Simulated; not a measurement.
# As4Cu4, PBE: a self-consistent calculation at fixed positions

Program: an electronic-structure code (development build), plane waves with its own PAW datasets. The cell is a known structure type with other elements put in, at an estimated volume. It was generated, and needn't be a real material.

## Input

Lengths are in Å, energies in eV and positions fractional. Keys for the starting density, mixing and convergence are left out.

```yaml
crystal:
  lattice:
    - [4.790784, 0.0, 0.0]
    - [0.0, 3.906118, 0.0]
    - [0.0, 0.0, 7.262871]
  atoms:
    - { symbol: As, position: [0.25, 0.5, 0.18132] }
    - { symbol: As, position: [0.75, 0.5, 0.81868] }
    - { symbol: Cu, position: [0.25, 0.0, 0.41838] }
    - { symbol: Cu, position: [0.75, 0.0, 0.58162] }
    - { symbol: As, position: [0.25, 0.0, 0.75927] }
    - { symbol: As, position: [0.75, 0.0, 0.24073] }
    - { symbol: Cu, position: [0.0, 0.5, 0.5] }
    - { symbol: Cu, position: [0.5, 0.5, 0.5] }
kpoints:
  mp_grid: { grid: [4, 5, 3], shift: [0.5, 0.5, 0.5] }
magnetization:
  spin_polarized: false
scf:
  occupations: { method: fermi_dirac }
  lower_state_search: "off"
hamiltonian:
  pseudopotentials: { kind: paw }
  xc: pbe
basis:
  ecutwfc: 420
```

## Result

- Free energy: -45923.4980 eV per cell, -5740.4373 eV per atom (its zero depends on the PAW datasets)
- Energy extrapolated to zero smearing: -45923.4592 eV per cell
- Valence electrons: 136
- k-points at the start of the run: 12
- Spin: not polarised

Electrons near each atom are the smooth valence density's integral over a sphere (radii in Å: As 1.40, Cu 1.40). The spheres may overlap, only waves up to 11 Å⁻¹ are summed, and the values aren't ionic charges.

| Atom | Electrons |
|---|---|
| As 1 | 13.92 |
| As 2 | 13.92 |
| Cu 3 | 19.04 |
| Cu 4 | 19.04 |
| As 5 | 13.79 |
| As 6 | 13.79 |
| Cu 7 | 18.96 |
| Cu 8 | 18.96 |

Long-wave Fourier components of the smooth valence density, as its integral over the cell times exp(-iG·r), in electrons:

| h k l | d, Å | Re | Im |
|---|---|---|---|
| 0 0 1 | 7.263 | -54.3 | 0.00 |
| 1 0 1 | 3.999 | -13.8 | 0.00 |
| 1 0 -1 | 3.999 | 13.8 | 0.00 |
| 0 1 0 | 3.906 | -0.06 | 0.00 |
| 0 0 2 | 3.631 | 11.1 | 0.00 |
| 0 1 1 | 3.440 | -3.84 | 0.00 |
| 0 1 -1 | 3.440 | -3.84 | 0.00 |
| 1 0 2 | 2.894 | 11.9 | 0.00 |
| 1 0 -2 | 2.894 | -11.9 | 0.00 |
| 1 1 1 | 2.794 | 22.5 | 0.00 |
| 1 1 -1 | 2.794 | -22.5 | 0.00 |
| 1 -1 1 | 2.794 | 22.5 | 0.00 |
| 1 -1 -1 | 2.794 | -22.5 | 0.00 |
| 0 1 2 | 2.660 | -19.4 | 0.00 |

This state isn't known to be the ground state.
